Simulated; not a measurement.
# Hf2Os, r2SCAN: a self-consistent calculation at fixed positions

Program: an electronic-structure code (development build), plane waves with its own PAW datasets. The cell is a known structure type with other elements put in, at an estimated volume. It was generated, and needn't be a real material.

## Input

Lengths are in Å, energies in eV and positions fractional. Keys for the starting density, mixing and convergence are left out.

```yaml
crystal:
  lattice:
    - [0.0, 3.095998, 0.0]
    - [3.095998, 0.0, 0.0]
    - [1.547999, 1.547999, -5.560559]
  atoms:
    - { symbol: Hf, position: [0.34, 0.34, 0.32] }
    - { symbol: Hf, position: [0.66, 0.66, 0.68] }
    - { symbol: Os, position: [0.0, 0.0, 0.0] }
kpoints:
  mp_grid: { grid: [6, 6, 3], shift: [0.5, 0.5, 0.5] }
magnetization:
  spin_polarized: false
scf:
  occupations: { method: methfessel_paxton, width: 0.0165 }
  lower_state_search: "off"
hamiltonian:
  pseudopotentials: { kind: paw }
  xc: r2scan
basis:
  ecutwfc: 500
```

## Result

- Free energy: -42864.5840 eV per cell, -14288.1947 eV per atom (its zero depends on the PAW datasets)
- Energy extrapolated to zero smearing: -42864.5840 eV per cell
- Valence electrons: 68
- k-points at the start of the run: 33
- Spin: not polarised

Electrons near each atom are the smooth valence density's integral over a sphere (radii in Å: Hf 1.40, Os 1.40). The spheres may overlap, only waves up to 11 Å⁻¹ are summed, and the values aren't ionic charges.

| Atom | Electrons |
|---|---|
| Hf 1 | 24.27 |
| Hf 2 | 24.27 |
| Os 3 | 14.96 |

Long-wave Fourier components of the smooth valence density, as the integral over the cell of the density times exp(-iG·r), in electrons:

| h k l | d, Å | Re | Im |
|---|---|---|---|
| 0 0 1 | 5.561 | -5.93 | 0.00 |
| 0 1 0 | 2.983 | -9.54 | 0.00 |
| 0 1 1 | 2.983 | -9.54 | 0.00 |
| 1 0 0 | 2.983 | -9.54 | 0.00 |
| 1 0 1 | 2.983 | -9.54 | 0.00 |
| 0 0 2 | 2.780 | -12.7 | 0.00 |
| 0 1 2 | 2.376 | 35.6 | 0.00 |
| 0 1 -1 | 2.376 | 35.6 | 0.00 |
| 1 0 2 | 2.376 | 35.6 | 0.00 |
| 1 0 -1 | 2.376 | 35.6 | 0.00 |
| 1 1 1 | 2.189 | 32.7 | 0.00 |
| 1 -1 0 | 2.189 | 32.7 | 0.00 |
| 1 1 0 | 2.037 | -5.25 | 0.00 |
| 1 1 2 | 2.037 | -5.25 | 0.00 |

This state isn't known to be the ground state.
